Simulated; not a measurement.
# BaReGeH, PBE: a self-consistent calculation at fixed positions

Program: an electronic-structure code (development build), plane waves with its own PAW datasets. The cell is a known structure type with other elements put in, at an estimated volume. It was generated, and needn't be a real material.

## Input

Lengths are in Å, energies in eV and positions fractional. Keys for the starting density, mixing and convergence are left out.

```yaml
crystal:
  lattice:
    - [2.136955, 3.701313, 0.0]
    - [-2.136955, 3.701313, 0.0]
    - [0.0, 0.0, 5.130907]
  atoms:
    - { symbol: Ba, position: [0.0, 0.0, 0.0] }
    - { symbol: Re, position: [0.66667, 0.66666, 0.5395] }
    - { symbol: Ge, position: [0.33333, 0.33334, 0.4551] }
    - { symbol: H, position: [0.66667, 0.66666, 0.8703] }
kpoints:
  mp_grid: { grid: [5, 5, 4], shift: [0.0, 0.0, 0.0] }
magnetization:
  spin_polarized: false
scf:
  occupations: { method: gaussian, width: 0.1413 }
  lower_state_search: "off"
hamiltonian:
  pseudopotentials: { kind: paw }
  xc: pbe
basis:
  ecutwfc: 420
```

## Result

- Free energy: -21128.1680 eV per cell, -5282.0420 eV per atom (its zero depends on the PAW datasets)
- Energy extrapolated to zero smearing: -21128.1614 eV per cell
- Valence electrons: 40
- k-points at the start of the run: 17
- Spin: not polarised

Electrons near each atom are the smooth valence density's integral over a sphere (radii in Å: Ba 1.40, Re 1.40, Ge 1.40, H 0.66). The spheres may overlap, only waves up to 11 Å⁻¹ are summed, and the values aren't ionic charges.

| Atom | Electrons |
|---|---|
| Ba 1 | 7.43 |
| Re 2 | 13.72 |
| Ge 3 | 13.25 |
| H 4 | 0.73 |

Long-wave Fourier components of the smooth valence density, as its integral over the cell times exp(-iG·r), in electrons:

| h k l | d, Å | Re | Im |
|---|---|---|---|
| 0 0 1 | 5.131 | -16.2 | 0.28 |
| 0 1 0 | 3.701 | -6.00 | 0.02 |
| 1 0 0 | 3.701 | -6.00 | 0.02 |
| 1 1 0 | 3.701 | -6.00 | -0.02 |
| 0 1 1 | 3.002 | 7.29 | 1.64 |
| 0 1 -1 | 3.002 | 16.4 | 1.58 |
| 1 0 1 | 3.002 | 7.29 | 1.64 |
| 1 0 -1 | 3.002 | 16.4 | 1.58 |
| 1 1 1 | 3.002 | 16.4 | -1.58 |
| 1 1 -1 | 3.002 | 7.29 | -1.64 |
| 0 0 2 | 2.566 | 15.6 | 2.17 |
| 1 -1 0 | 2.137 | 14.5 | 0.00 |
| 1 2 0 | 2.137 | 14.5 | 0.00 |
| 2 1 0 | 2.137 | 14.5 | 0.00 |

This state isn't known to be the ground state.
